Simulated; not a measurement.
# Sr2MoFeO6, r2SCAN +U: a self-consistent calculation at fixed positions

Program: an electronic-structure code (development build), plane waves with its own PAW datasets. The cell is disordered. It was generated, and needn't be a real material.

## Input

Lengths are in Å, energies in eV and positions fractional. Keys for the starting density, mixing and convergence are left out.

```yaml
crystal:
  lattice:
    - [5.668877, -0.892026, 0.840485]
    - [-0.065594, 5.044852, -0.307315]
    - [0.396467, -1.035109, 5.052512]
  atoms:
    - { symbol: Sr, position: [0.073841, 0.38017, 0.664793] }
    - { symbol: Sr, position: [0.478669, 0.93348, 0.535956] }
    - { symbol: Mo, position: [0.448231, 0.323811, 0.114874] }
    - { symbol: Fe, position: [0.899208, 0.139338, 0.151131] }
    - { symbol: O, position: [0.033935, 0.75724, 0.102339] }
    - { symbol: O, position: [0.629188, 0.423944, 0.479154] }
    - { symbol: O, position: [0.533422, 0.880781, 0.021941] }
    - { symbol: O, position: [0.474756, 0.572329, 0.798386] }
    - { symbol: O, position: [0.862179, 0.900518, 0.748025] }
    - { symbol: O, position: [0.908129, 0.579796, 0.354686] }
kpoints:
  mp_grid: { grid: [3, 4, 4], shift: [0.5, 0.5, 0.0] }
magnetization:
  spin_polarized: false
scf:
  occupations: { method: cold, width: 0.2382 }
  lower_state_search: "off"
hamiltonian:
  pseudopotentials: { kind: paw }
  xc: r2scan
  hubbard:
    projectors: all-electron-ortho-atomic
    sites:
      - { species: Fe, l: d, u_eff: 3.18 }
      - { species: O, l: p, u_eff: 2.04 }
basis:
  ecutwfc: 500
```

## Result

- Free energy: -19950.6165 eV per cell, -1995.0616 eV per atom (its zero depends on the PAW datasets)
- Energy extrapolated to zero smearing: -19950.6340 eV per cell
- Valence electrons: 86
- k-points at the start of the run: 24
- Spin: not polarised

Electrons near each atom are the smooth valence density's integral over a sphere (radii in Å: Sr 1.40, Mo 1.40, Fe 1.40, O 0.95). The spheres may overlap, only waves up to 11 Å⁻¹ are summed, and the values aren't ionic charges.

| Atom | Electrons |
|---|---|
| Sr 1 | 8.13 |
| Sr 2 | 8.10 |
| Mo 3 | 12.30 |
| Fe 4 | 15.31 |
| O 5 | 5.48 |
| O 6 | 5.57 |
| O 7 | 5.52 |
| O 8 | 5.55 |
| O 9 | 5.50 |
| O 10 | 5.48 |

Eigenvalues of the Hubbard occupation matrices (for one spin):

- Fe 4 3d: 0.17 0.26 0.95 0.96 0.97
- O 5 2p: 0.55 0.89 0.93
- O 6 2p: 0.62 0.81 0.91
- O 7 2p: 0.68 0.80 0.88
- O 8 2p: 0.55 0.84 0.91
- O 9 2p: 0.73 0.83 0.92
- O 10 2p: 0.51 0.86 0.90

Long-wave Fourier components of the smooth valence density, as the integral over the cell of the density times exp(-iG·r), in electrons:

| h k l | d, Å | Re | Im |
|---|---|---|---|
| 1 0 0 | 5.580 | -0.86 | 10.7 |
| 0 0 1 | 4.881 | 8.41 | -9.03 |
| 0 1 0 | 4.846 | -0.26 | -7.42 |
| 1 0 1 | 4.134 | 6.36 | -6.70 |
| 0 1 -1 | 3.912 | 18.8 | -0.35 |
| 1 -1 0 | 3.894 | 4.16 | 7.48 |
| 1 -1 1 | 3.698 | -0.05 | 9.60 |
| 1 1 0 | 3.462 | 4.97 | 5.32 |
| 1 0 -1 | 3.340 | -4.07 | 4.71 |
| 0 1 1 | 3.104 | -1.88 | -5.72 |
| 1 1 -1 | 2.866 | 7.19 | 15.8 |
| 2 0 0 | 2.790 | 27.9 | 14.0 |
| 1 1 1 | 2.784 | 12.1 | 1.96 |
| 2 0 1 | 2.680 | 17.0 | 4.56 |

This state isn't known to be the ground state. Spin polarisation was switched off, and a magnetic state may lie much lower.
